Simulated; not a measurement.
# Ag3Er3Si3, PBE: a self-consistent calculation at fixed positions

Program: an electronic-structure code (development build), plane waves with its own PAW datasets. The cell is a known structure type with other elements put in, then strained and with its atoms displaced. It was generated, and needn't be a real material.

## Input

Lengths are in Å, energies in eV and positions fractional. Keys for the starting density, mixing and convergence are left out.

```yaml
crystal:
  lattice:
    - [3.502527, 6.31161, -0.087041]
    - [-3.602694, 6.369442, -0.134692]
    - [0.02815, -0.075626, 4.256805]
  atoms:
    - { symbol: Ag, position: [0.94517, 0.012857, 0.030222] }
    - { symbol: Ag, position: [0.32937, 0.318557, 0.465119] }
    - { symbol: Ag, position: [0.724417, 0.63123, 0.560732] }
    - { symbol: Er, position: [0.569815, 0.375588, 0.929206] }
    - { symbol: Er, position: [0.388843, 0.025336, 0.981337] }
    - { symbol: Er, position: [0.010912, 0.538753, 0.108627] }
    - { symbol: Si, position: [0.285537, 0.777462, 0.476245] }
    - { symbol: Si, position: [0.742464, 0.010424, 0.475862] }
    - { symbol: Si, position: [0.046338, 0.243377, 0.577328] }
kpoints:
  mp_grid: { grid: [3, 3, 4], shift: [0.5, 0.5, 0.5] }
magnetization:
  spin_polarized: false
scf:
  occupations: { method: fermi_dirac }
  lower_state_search: "off"
hamiltonian:
  pseudopotentials: { kind: paw }
  xc: pbe
basis:
  ecutwfc: 420
```

## Result

- Free energy: -60937.5885 eV per cell, -6770.8432 eV per atom (its zero depends on the PAW datasets)
- Energy extrapolated to zero smearing: -60936.7557 eV per cell
- Valence electrons: 135
- k-points at the start of the run: 18
- Spin: not polarised

Electrons near each atom are the smooth valence density's integral over a sphere (radii in Å: Ag 1.40, Er 1.40, Si 1.40). The spheres may overlap, only waves up to 11 Å⁻¹ are summed, and the values aren't ionic charges.

| Atom | Electrons |
|---|---|
| Ag 1 | 18.19 |
| Ag 2 | 18.46 |
| Ag 3 | 18.21 |
| Er 4 | 20.08 |
| Er 5 | 20.09 |
| Er 6 | 20.19 |
| Si 7 | 2.96 |
| Si 8 | 3.24 |
| Si 9 | 3.35 |

Long-wave Fourier components of the smooth valence density, as its integral over the cell times exp(-iG·r), in electrons:

| h k l | d, Å | Re | Im |
|---|---|---|---|
| 1 1 0 | 6.337 | -19.2 | 6.17 |
| 0 1 0 | 6.239 | -11.6 | -16.8 |
| 1 0 0 | 6.156 | -5.88 | 1.22 |
| 0 0 1 | 4.255 | 26.3 | -1.57 |
| 1 2 0 | 3.656 | 33.3 | -19.0 |
| 2 1 0 | 3.606 | 8.59 | 23.3 |
| 1 1 -1 | 3.591 | 6.67 | -6.42 |
| 0 1 -1 | 3.563 | 18.1 | -9.70 |
| 1 -1 0 | 3.552 | 16.4 | -29.6 |
| 1 0 -1 | 3.510 | 16.8 | 18.0 |
| 1 0 1 | 3.490 | -1.30 | -19.6 |
| 1 1 1 | 3.476 | 26.2 | 13.8 |
| 0 1 1 | 3.469 | 21.4 | -6.34 |
| 2 2 0 | 3.168 | 33.9 | 20.6 |

This state isn't known to be the ground state.
